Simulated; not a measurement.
# Si2Ir2Ce, a composed functional: a self-consistent calculation at fixed positions

Program: an electronic-structure code (development build), plane waves with its own PAW datasets. The cell is a known structure type with other elements put in, then strained and with its atoms displaced. It was generated, and needn't be a real material.

## Input

Lengths are in Å, energies in eV and positions fractional. Keys for the starting density, mixing and convergence are left out.

```yaml
crystal:
  lattice:
    - [0.001941, 4.195301, -0.007199]
    - [4.108401, 0.001941, 0.019055]
    - [2.03255, 2.107167, -4.948818]
  atoms:
    - { symbol: Si, position: [0.408428, 0.340411, 0.255203] }
    - { symbol: Si, position: [0.64121, 0.646027, 0.719119] }
    - { symbol: Ir, position: [0.74108, 0.184632, 0.505351], spin: 1.0 }
    - { symbol: Ir, position: [0.244768, 0.762737, 0.510507], spin: 1.0 }
    - { symbol: Ce, position: [0.055238, 0.046357, 0.962086], spin: 1.0 }
kpoints:
  mp_grid: { grid: [5, 5, 4], shift: [0.5, 0.5, 0.0] }
magnetization:
  spin_polarized: true
scf:
  occupations: { method: gaussian, width: 0.0671 }
hamiltonian:
  pseudopotentials: { kind: paw }
  xc:
    exchange: { pbe: { weight: 1.0, kappa: 0.982, mu: 0.1048 } }
    correlation: { pbe: 1.0 }
basis:
  ecutwfc: 420
```

## Result

- Free energy: -31198.6544 eV per cell, -6239.7309 eV per atom (its zero depends on the PAW datasets)
- Energy extrapolated to zero smearing: -31198.6496 eV per cell
- Valence electrons: 54
- k-points at the start of the run: 51
- Spin: collinear
- Total spin moment of the cell: about 0.3 μB

Electrons near each atom are the smooth valence density's integral over a sphere (radii in Å: Si 1.40, Ir 1.40, Ce 1.40). The spheres may overlap, only waves up to 11 Å⁻¹ are summed, and the values aren't ionic charges. The spin moments are the program's own, from other spheres that don't overlap.

| Atom | Electrons | Spin moment, μB |
|---|---|---|
| Si 1 | 3.97 | 0.00 |
| Si 2 | 4.54 | 0.00 |
| Ir 3 | 16.48 | -0.01 |
| Ir 4 | 16.39 | -0.01 |
| Ce 5 | 9.37 | 0.28 |

Long-wave Fourier components of the smooth valence density, as its integral over the cell times exp(-iG·r), in electrons:

| h k l | d, Å | Re | Im |
|---|---|---|---|
| 0 0 1 | 4.955 | -20.2 | 3.30 |
| 1 0 1 | 3.868 | 5.03 | -0.58 |
| 1 0 0 | 3.858 | 3.08 | -1.80 |
| 0 1 0 | 3.808 | 9.92 | -0.97 |
| 0 1 1 | 3.783 | -2.58 | -1.43 |
| 1 1 1 | 2.937 | -12.6 | -4.82 |
| 1 -1 0 | 2.934 | -12.6 | 1.67 |
| 1 0 2 | 2.600 | 3.76 | 0.49 |
| 1 0 -1 | 2.591 | 3.68 | -2.12 |
| 0 1 -1 | 2.586 | 0.24 | -2.60 |
| 0 1 2 | 2.563 | 8.66 | 1.05 |
| 1 -1 1 | 2.534 | 18.4 | -2.07 |
| 1 1 0 | 2.531 | 17.8 | 1.49 |
| 1 1 2 | 2.522 | 18.4 | 1.26 |

This state isn't known to be the ground state. An open f shell has many self-consistent states, and a run often ends in a higher one.
